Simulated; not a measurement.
# Y2As2Br8, PBE: a self-consistent calculation at fixed positions

Program: an electronic-structure code (development build), plane waves with its own PAW datasets. The cell is a known structure type with other elements put in, then strained and with its atoms displaced. It was generated, and needn't be a real material.

## Input

Lengths are in Å, energies in eV and positions fractional. Keys for the starting density, mixing and convergence are left out.

```yaml
crystal:
  lattice:
    - [-4.399638, 4.590695, 4.062826]
    - [4.520406, -4.419375, 4.007266]
    - [4.312613, 4.33235, -3.874535]
  atoms:
    - { symbol: "Y", position: [0.991243, 0.033363, 0.036281] }
    - { symbol: "Y", position: [0.7393, 0.247556, 0.506922] }
    - { symbol: As, position: [0.502258, 0.50064, 0.974384] }
    - { symbol: As, position: [0.229802, 0.70219, 0.464573] }
    - { symbol: Br, position: [0.489473, 0.311102, 0.131004] }
    - { symbol: Br, position: [0.062077, 0.385784, 0.355523] }
    - { symbol: Br, position: [0.143639, 0.312379, 0.8258] }
    - { symbol: Br, position: [0.050094, 0.736702, 0.705592] }
    - { symbol: Br, position: [0.275479, 0.964451, 0.32595] }
    - { symbol: Br, position: [0.708308, 0.518187, 0.85493] }
    - { symbol: Br, position: [0.648686, 0.969697, 0.714725] }
    - { symbol: Br, position: [0.708865, 0.867273, 0.172366] }
kpoints:
  mp_grid: { grid: [3, 3, 3], shift: [0.5, 0.0, 0.0] }
magnetization:
  spin_polarized: false
scf:
  occupations: { method: methfessel_paxton, width: 0.0645 }
  lower_state_search: "off"
hamiltonian:
  pseudopotentials: { kind: paw }
  xc: pbe
basis:
  ecutwfc: 420
```

## Result

- Free energy: -39670.7411 eV per cell, -3305.8951 eV per atom (its zero depends on the PAW datasets)
- Energy extrapolated to zero smearing: -39670.7410 eV per cell
- Valence electrons: 108
- k-points at the start of the run: 14
- Spin: not polarised

Electrons near each atom are the smooth valence density's integral over a sphere (radii in Å: Y 1.40, As 1.40, Br 1.40). The spheres may overlap, only waves up to 11 Å⁻¹ are summed, and the values aren't ionic charges.

| Atom | Electrons |
|---|---|
| Y 1 | 9.02 |
| Y 2 | 8.87 |
| As 3 | 15.58 |
| As 4 | 14.87 |
| Br 5 | 6.50 |
| Br 6 | 6.82 |
| Br 7 | 6.37 |
| Br 8 | 6.18 |
| Br 9 | 6.24 |
| Br 10 | 6.71 |
| Br 11 | 6.22 |
| Br 12 | 6.43 |

Long-wave Fourier components of the smooth valence density, as its integral over the cell times exp(-iG·r), in electrons:

| h k l | d, Å | Re | Im |
|---|---|---|---|
| 1 -1 0 | 6.339 | 0.89 | 3.15 |
| 0 0 1 | 6.210 | 3.51 | -0.53 |
| 1 0 0 | 6.111 | -2.05 | -2.78 |
| 0 1 0 | 6.046 | -8.10 | 1.06 |
| 1 0 -1 | 5.864 | -4.49 | 10.4 |
| 0 1 -1 | 5.856 | -4.66 | -1.35 |
| 1 -1 1 | 4.458 | 46.2 | -0.17 |
| 1 -1 -1 | 4.414 | 44.8 | -3.66 |
| 1 1 -1 | 4.031 | 3.20 | -3.16 |
| 2 -1 0 | 3.628 | -10.5 | 14.0 |
| 1 0 1 | 3.619 | -16.9 | 10.2 |
| 0 1 1 | 3.594 | -5.67 | -13.4 |
| 1 -2 0 | 3.587 | -6.82 | 12.4 |
| 2 -1 -1 | 3.563 | -18.0 | -5.59 |

This state isn't known to be the ground state.
